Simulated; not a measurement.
# O2LiTi, a composed functional: a self-consistent calculation at fixed positions

Program: an electronic-structure code (development build), plane waves with its own PAW datasets. The cell is a known structure type with other elements put in, at an estimated volume. It was generated, and needn't be a real material.

## Input

Lengths are in Å, energies in eV and positions fractional. Keys for the starting density, mixing and convergence are left out.

```yaml
crystal:
  lattice:
    - [2.993744, 0.0, 0.0]
    - [-1.496872, 2.592658, 0.0]
    - [0.0, -1.728436, 4.964155]
  atoms:
    - { symbol: O, position: [0.2416, 0.4832, 0.7248] }
    - { symbol: O, position: [0.7584, 0.5168, 0.2752] }
    - { symbol: Li, position: [0.0, 0.0, 0.0] }
    - { symbol: Ti, position: [0.5, 0.0, 0.5], spin: 1.0 }
kpoints:
  mp_grid: { grid: [7, 7, 4], shift: [0, 0, 0] }
magnetization:
  spin_polarized: true
scf:
  occupations: { method: fermi_dirac }
hamiltonian:
  pseudopotentials: { kind: paw }
  xc:
    exchange: pbe
    correlation: pbe
    exx: { coeff: 0.335, omega: 0.24 }
basis:
  ecutwfc: 420
```

## Result

- Free energy: -3843.9992 eV per cell, -960.9998 eV per atom (its zero depends on the PAW datasets)
- Energy extrapolated to zero smearing: -3843.9992 eV per cell
- Valence electrons: 27
- k-points at the start of the run: 60
- Spin: collinear
- Total spin moment of the cell: about 1.0 μB

Electrons near each atom are the smooth valence density's integral over a sphere (radii in Å: O 0.95, Li 1.40, Ti 1.40). The spheres may overlap, only waves up to 11 Å⁻¹ are summed, and the values aren't ionic charges. The spin moments are the program's own, from other spheres that don't overlap.

| Atom | Electrons | Spin moment, μB |
|---|---|---|
| O 1 | 5.80 | 0.02 |
| O 2 | 5.80 | 0.02 |
| Li 3 | 3.03 | 0.00 |
| Ti 4 | 11.52 | 0.71 |

Long-wave Fourier components of the smooth valence density, as its integral over the cell times exp(-iG·r), in electrons:

| h k l | d, Å | Re | Im |
|---|---|---|---|
| 0 0 1 | 4.964 | -8.92 | 0.00 |
| 1 0 0 | 2.554 | -4.24 | 0.00 |
| 1 -1 0 | 2.554 | -4.24 | 0.00 |
| 0 1 -1 | 2.554 | -4.24 | 0.00 |
| 0 0 2 | 2.482 | 0.27 | 0.00 |
| 0 1 0 | 2.449 | 0.04 | 0.00 |
| 1 0 -1 | 2.449 | 0.04 | 0.00 |
| 1 -1 1 | 2.449 | 0.04 | 0.00 |
| 0 1 -2 | 2.128 | 13.3 | 0.00 |
| 1 0 1 | 2.128 | 13.3 | 0.00 |
| 1 -1 -1 | 2.128 | 13.3 | 0.00 |
| 0 1 1 | 1.956 | -1.59 | 0.00 |
| 1 0 -2 | 1.956 | -1.59 | 0.00 |
| 1 -1 2 | 1.956 | -1.59 | 0.00 |

This state isn't known to be the ground state.
